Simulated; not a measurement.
# I2O4SrBi2, PBE: a self-consistent calculation at fixed positions

Program: an electronic-structure code (development build), plane waves with its own PAW datasets. The cell is a crystal's, with a point defect. It was generated, and needn't be a real material.

## Input

Lengths are in Å, energies in eV and positions fractional. Keys for the starting density, mixing and convergence are left out.

```yaml
crystal:
  lattice:
    - [5.70945, -0.079958, 0.076721]
    - [2.946868, -6.651578, -0.043554]
    - [-0.074944, -0.069436, -5.66702]
  atoms:
    - { symbol: I, position: [0.729384, 0.517669, 0.757056] }
    - { symbol: I, position: [0.270217, 0.486391, 0.265059] }
    - { symbol: O, position: [0.239122, 0.007651, 0.005927] }
    - { symbol: O, position: [0.746751, 0.014007, 0.490288] }
    - { symbol: O, position: [0.736182, 0.009501, 0.99168] }
    - { symbol: O, position: [0.258451, 0.994401, 0.497795] }
    - { symbol: Sr, position: [0.384586, 0.199565, 0.739408] }
    - { symbol: Bi, position: [0.08545, 0.843534, 0.753312] }
    - { symbol: Bi, position: [0.921402, 0.148559, 0.245228] }
kpoints:
  mp_grid: { grid: [4, 3, 3], shift: [0.0, 0.5, 0.0] }
magnetization:
  spin_polarized: false
scf:
  occupations: { method: fermi_dirac, width: 0.035 }
  lower_state_search: "off"
hamiltonian:
  pseudopotentials: { kind: paw }
  xc: pbe
basis:
  ecutwfc: 420
```

## Result

- Free energy: -45632.0679 eV per cell, -5070.2298 eV per atom (its zero depends on the PAW datasets)
- Energy extrapolated to zero smearing: -45632.0402 eV per cell
- Valence electrons: 98
- k-points at the start of the run: 19
- Spin: not polarised

Electrons near each atom are the smooth valence density's integral over a sphere (radii in Å: I 1.40, O 0.95, Sr 1.40, Bi 1.40). The spheres may overlap, only waves up to 11 Å⁻¹ are summed, and the values aren't ionic charges.

| Atom | Electrons |
|---|---|
| I 1 | 15.06 |
| I 2 | 15.08 |
| O 3 | 5.56 |
| O 4 | 5.55 |
| O 5 | 5.54 |
| O 6 | 5.55 |
| Sr 7 | 8.19 |
| Bi 8 | 12.67 |
| Bi 9 | 12.74 |

Long-wave Fourier components of the smooth valence density, as its integral over the cell times exp(-iG·r), in electrons:

| h k l | d, Å | Re | Im |
|---|---|---|---|
| 0 1 0 | 6.608 | 10.1 | -7.85 |
| 0 0 1 | 5.664 | -0.63 | 7.25 |
| 1 1 0 | 5.294 | 15.6 | 3.75 |
| 1 0 0 | 5.185 | 10.4 | -5.24 |
| 0 1 1 | 4.355 | -12.6 | 1.48 |
| 0 1 -1 | 4.248 | 14.1 | -1.01 |
| 1 1 -1 | 3.897 | -12.2 | 3.50 |
| 1 0 -1 | 3.892 | 11.8 | 6.66 |
| 1 1 1 | 3.839 | 13.1 | -7.27 |
| 1 0 1 | 3.760 | -9.51 | -2.56 |
| 1 2 0 | 3.536 | 6.54 | 5.36 |
| 1 -1 0 | 3.440 | 7.70 | -4.98 |
| 0 2 0 | 3.304 | 30.1 | -5.41 |
| 1 2 1 | 3.004 | -41.2 | 2.08 |

This state isn't known to be the ground state.
